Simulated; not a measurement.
# S4Sb2Tl2, r2SCAN: a self-consistent calculation at fixed positions

Program: an electronic-structure code (development build), plane waves with its own PAW datasets. The cell is a known structure type with other elements put in, at an estimated volume. It was generated, and needn't be a real material.

## Input

Lengths are in Å, energies in eV and positions fractional. Keys for the starting density, mixing and convergence are left out.

```yaml
crystal:
  lattice:
    - [4.052502, 0.0, 0.0]
    - [0.0, 4.362741, 0.0]
    - [0.0, 0.0, 11.633976]
  atoms:
    - { symbol: S, position: [0.0, 0.5, 0.272] }
    - { symbol: S, position: [0.5, 0.5, 0.772] }
    - { symbol: S, position: [0.0, 0.5, 0.728] }
    - { symbol: S, position: [0.5, 0.5, 0.228] }
    - { symbol: Sb, position: [0.0, 0.0, 0.0] }
    - { symbol: Sb, position: [0.5, 0.0, 0.5] }
    - { symbol: Tl, position: [0.5, 0.5, 0.0] }
    - { symbol: Tl, position: [0.0, 0.5, 0.5] }
kpoints:
  mp_grid: { grid: [5, 4, 2], shift: [0.5, 0.5, 0.5] }
magnetization:
  spin_polarized: false
scf:
  occupations: { method: fermi_dirac }
  lower_state_search: "off"
hamiltonian:
  pseudopotentials: { kind: paw }
  xc: r2scan
basis:
  ecutwfc: 500
```

## Result

- Free energy: -39534.3067 eV per cell, -4941.7883 eV per atom (its zero depends on the PAW datasets)
- Energy extrapolated to zero smearing: -39534.1968 eV per cell
- Valence electrons: 80
- k-points at the start of the run: 6
- Spin: not polarised

Electrons near each atom are the smooth valence density's integral over a sphere (radii in Å: S 1.32, Sb 1.40, Tl 1.40). The spheres may overlap, only waves up to 11 Å⁻¹ are summed, and the values aren't ionic charges.

| Atom | Electrons |
|---|---|
| S 1 | 5.54 |
| S 2 | 5.54 |
| S 3 | 5.54 |
| S 4 | 5.54 |
| Sb 5 | 13.01 |
| Sb 6 | 13.01 |
| Tl 7 | 11.36 |
| Tl 8 | 11.36 |

Long-wave Fourier components of the smooth valence density, as its integral over the cell times exp(-iG·r), in electrons:

| h k l | d, Å | Re | Im |
|---|---|---|---|
| 0 0 2 | 5.817 | 28.3 | 0.00 |
| 0 1 0 | 4.363 | -11.9 | 0.00 |
| 1 0 1 | 3.827 | 1.93 | 0.00 |
| 1 0 -1 | 3.827 | 1.93 | 0.00 |
| 0 1 2 | 3.490 | 16.0 | 0.00 |
| 0 1 -2 | 3.490 | 16.0 | 0.00 |
| 0 0 4 | 2.909 | 38.9 | 0.00 |
| 1 1 1 | 2.877 | 31.5 | 0.00 |
| 1 1 -1 | 2.877 | 31.5 | 0.00 |
| 1 -1 1 | 2.877 | 31.5 | 0.00 |
| 1 -1 -1 | 2.877 | 31.5 | 0.00 |
| 1 0 3 | 2.802 | 7.65 | 0.00 |
| 1 0 -3 | 2.802 | 7.65 | 0.00 |
| 0 1 4 | 2.420 | -1.28 | 0.00 |

This state isn't known to be the ground state.
